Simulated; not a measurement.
# CdN2Br2, BLYP: a self-consistent calculation at fixed positions

Program: an electronic-structure code (development build), plane waves with its own PAW datasets. The cell is strained, with displaced atoms. It was generated, and needn't be a real material.

## Input

Lengths are in Å, energies in eV and positions fractional. Keys for the starting density, mixing and convergence are left out.

```yaml
crystal:
  lattice:
    - [4.246201, 4.305621, -0.193581]
    - [4.232274, -4.291694, 0.031033]
    - [0.078517, 0.108498, -3.940758]
  atoms:
    - { symbol: Cd, position: [0.998821, 0.029877, 0.987952] }
    - { symbol: "N", position: [0.274205, 0.741984, 0.99095] }
    - { symbol: "N", position: [0.755311, 0.254181, 0.071238] }
    - { symbol: Br, position: [0.213123, 0.220334, 0.519166] }
    - { symbol: Br, position: [0.779622, 0.813075, 0.461376] }
kpoints:
  mp_grid: { grid: [3, 3, 5], shift: [0.0, 0.5, 0.0] }
magnetization:
  spin_polarized: false
scf:
  occupations: { method: fermi_dirac }
  lower_state_search: "off"
hamiltonian:
  pseudopotentials: { kind: paw }
  xc: blyp
basis:
  ecutwfc: 420
```

## Result

- Free energy: -14619.2830 eV per cell, -2923.8566 eV per atom (its zero depends on the PAW datasets)
- Energy extrapolated to zero smearing: -14619.0478 eV per cell
- Valence electrons: 44
- k-points at the start of the run: 23
- Spin: not polarised

Electrons near each atom are the smooth valence density's integral over a sphere (radii in Å: Cd 1.40, N 1.02, Br 1.40). The spheres may overlap, only waves up to 11 Å⁻¹ are summed, and the values aren't ionic charges.

| Atom | Electrons |
|---|---|
| Cd 1 | 18.94 |
| N 2 | 4.10 |
| N 3 | 4.25 |
| Br 4 | 6.01 |
| Br 5 | 5.94 |

Long-wave Fourier components of the smooth valence density, as its integral over the cell times exp(-iG·r), in electrons:

| h k l | d, Å | Re | Im |
|---|---|---|---|
| 1 0 0 | 6.037 | 19.4 | 0.24 |
| 0 1 0 | 6.027 | 20.2 | -3.67 |
| 1 -1 0 | 4.294 | 16.6 | 5.06 |
| 1 1 0 | 4.237 | 16.0 | -2.87 |
| 0 0 1 | 3.934 | 14.6 | -0.80 |
| 1 0 1 | 3.399 | 15.5 | 0.85 |
| 0 1 -1 | 3.309 | 12.1 | -2.93 |
| 0 1 1 | 3.280 | 11.4 | -1.17 |
| 1 0 -1 | 3.202 | 9.35 | -1.03 |
| 2 0 0 | 3.018 | 2.10 | 1.11 |
| 0 2 0 | 3.013 | 1.55 | -4.11 |
| 1 -1 1 | 2.981 | 1.57 | 4.43 |
| 1 1 1 | 2.941 | 24.1 | -3.15 |
| 1 1 -1 | 2.829 | 22.2 | -3.14 |

This state isn't known to be the ground state.
